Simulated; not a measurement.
# Mn4O7BrH4, PBE: a self-consistent calculation at fixed positions

Program: an electronic-structure code (development build), plane waves with its own PAW datasets. The cell is a crystal's, with a point defect. It was generated, and needn't be a real material.

## Input

Lengths are in Å, energies in eV and positions fractional. Keys for the starting density, mixing and convergence are left out.

```yaml
crystal:
  lattice:
    - [11.180726, -0.135268, 0.158257]
    - [-0.036407, 3.073833, -0.051426]
    - [0.067564, -0.081572, 4.842154]
  atoms:
    - { symbol: Mn, position: [0.143158, 0.256781, 0.949792] }
    - { symbol: Mn, position: [0.365059, 0.757957, 0.443797] }
    - { symbol: Mn, position: [0.639593, 0.262191, 0.548299] }
    - { symbol: Mn, position: [0.861345, 0.769431, 0.060821] }
    - { symbol: O, position: [0.815237, 0.251854, 0.294891] }
    - { symbol: Br, position: [0.682804, 0.754096, 0.797744] }
    - { symbol: O, position: [0.313303, 0.253791, 0.199467] }
    - { symbol: O, position: [0.189793, 0.767471, 0.701636] }
    - { symbol: O, position: [0.932357, 0.230208, 0.806915] }
    - { symbol: O, position: [0.564267, 0.759373, 0.313997] }
    - { symbol: O, position: [0.431458, 0.23706, 0.706094] }
    - { symbol: O, position: [0.068542, 0.758965, 0.19645] }
    - { symbol: H, position: [0.897425, 0.258508, 0.606945] }
    - { symbol: H, position: [0.608939, 0.732796, 0.111778] }
    - { symbol: H, position: [0.395218, 0.257565, 0.889884] }
    - { symbol: H, position: [0.104629, 0.743744, 0.396835] }
kpoints:
  mp_grid: { grid: [2, 6, 4], shift: [0.5, 0.5, 0.0] }
magnetization:
  spin_polarized: false
scf:
  occupations: { method: cold, width: 0.0583 }
  lower_state_search: "off"
hamiltonian:
  pseudopotentials: { kind: paw }
  xc: pbe
total_charge: -1
basis:
  ecutwfc: 420
```

## Result

- Free energy: -22397.9026 eV per cell, -1399.8689 eV per atom (its zero depends on the PAW datasets)
- Energy extrapolated to zero smearing: -22397.9029 eV per cell
- Valence electrons: 114
- k-points at the start of the run: 24
- Spin: not polarised

Electrons near each atom are the smooth valence density's integral over a sphere (radii in Å: Mn 1.40, O 0.95, Br 1.40, H 0.66). The spheres may overlap, only waves up to 11 Å⁻¹ are summed, and the values aren't ionic charges.

| Atom | Electrons |
|---|---|
| Mn 1 | 14.51 |
| Mn 2 | 14.46 |
| Mn 3 | 15.56 |
| Mn 4 | 14.84 |
| O 5 | 5.61 |
| Br 6 | 7.17 |
| O 7 | 5.56 |
| O 8 | 5.57 |
| O 9 | 5.75 |
| O 10 | 5.76 |
| O 11 | 5.82 |
| O 12 | 5.74 |
| H 13 | 0.85 |
| H 14 | 0.90 |
| H 15 | 1.06 |
| H 16 | 0.84 |

Long-wave Fourier components of the smooth valence density, as its integral over the cell times exp(-iG·r), in electrons:

| h k l | d, Å | Re | Im |
|---|---|---|---|
| 1 0 0 | 11.175 | -0.98 | 0.30 |
| 2 0 0 | 5.588 | -9.12 | 0.58 |
| 0 0 1 | 4.839 | -0.19 | -1.62 |
| 1 0 1 | 4.486 | 33.4 | -1.53 |
| 1 0 -1 | 4.396 | 31.1 | -0.86 |
| 3 0 0 | 3.725 | -1.80 | 1.00 |
| 2 0 1 | 3.709 | 11.6 | 1.30 |
| 2 0 -1 | 3.609 | -13.0 | 0.39 |
| 0 1 0 | 3.072 | 2.28 | -1.66 |
| 3 0 1 | 2.992 | -28.2 | 0.33 |
| 1 -1 0 | 2.980 | -0.27 | -0.41 |
| 1 1 0 | 2.945 | 2.43 | 0.43 |
| 3 0 -1 | 2.913 | -25.5 | 1.56 |
| 4 0 0 | 2.794 | -41.2 | 0.44 |

This state isn't known to be the ground state.
